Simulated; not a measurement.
# IrMg2, r2SCAN: a self-consistent calculation at fixed positions

Program: an electronic-structure code (development build), plane waves with its own PAW datasets. The cell is a known structure type with other elements put in, then strained and with its atoms displaced. It was generated, and needn't be a real material.

## Input

Lengths are in Å, energies in eV and positions fractional. Keys for the starting density, mixing and convergence are left out.

```yaml
crystal:
  lattice:
    - [0.006206, 2.86459, 2.717897]
    - [2.785933, 0.034546, 2.689557]
    - [2.857495, 2.907812, -0.037016]
  atoms:
    - { symbol: Ir, position: [0.006854, 0.97947, 0.003586] }
    - { symbol: Mg, position: [0.293349, 0.203023, 0.246183] }
    - { symbol: Mg, position: [0.74974, 0.850384, 0.648226] }
kpoints:
  mp_grid: { grid: [6, 6, 6], shift: [0.5, 0.0, 0.0] }
magnetization:
  spin_polarized: false
scf:
  occupations: { method: fermi_dirac }
hamiltonian:
  pseudopotentials: { kind: paw }
  xc: r2scan
basis:
  ecutwfc: 500
```

## Result

- Free energy: -15799.2503 eV per cell, -5266.4168 eV per atom (its zero depends on the PAW datasets)
- Energy extrapolated to zero smearing: -15799.2331 eV per cell
- Valence electrons: 37
- k-points at the start of the run: 108
- Spin: not polarised

Electrons near each atom are the smooth valence density's integral over a sphere (radii in Å: Ir 1.40, Mg 1.40). The spheres may overlap, only waves up to 11 Å⁻¹ are summed, and the values aren't ionic charges.

| Atom | Electrons |
|---|---|
| Ir 1 | 16.60 |
| Mg 2 | 9.92 |
| Mg 3 | 10.05 |

Long-wave Fourier components of the smooth valence density, as its integral over the cell times exp(-iG·r), in electrons:

| h k l | d, Å | Re | Im |
|---|---|---|---|
| 0 0 1 | 3.292 | 6.76 | -1.78 |
| 1 1 1 | 3.233 | 10.5 | 0.67 |
| 1 0 0 | 3.228 | 8.81 | -0.18 |
| 0 1 0 | 3.183 | 17.0 | 0.28 |
| 1 0 1 | 2.868 | -2.70 | -3.11 |
| 0 1 1 | 2.817 | -4.06 | -1.25 |
| 1 1 0 | 2.722 | -3.24 | 4.65 |
| 1 1 2 | 2.038 | 16.2 | 4.13 |
| 1 -1 0 | 1.983 | 15.0 | -0.64 |
| 1 0 -1 | 1.981 | 15.6 | -5.15 |
| 0 1 -1 | 1.977 | 12.7 | -3.08 |
| 2 1 1 | 1.972 | 16.8 | -1.09 |
| 1 2 1 | 1.935 | 15.2 | -0.36 |
| 1 0 2 | 1.736 | 10.3 | 3.19 |

This state isn't known to be the ground state.
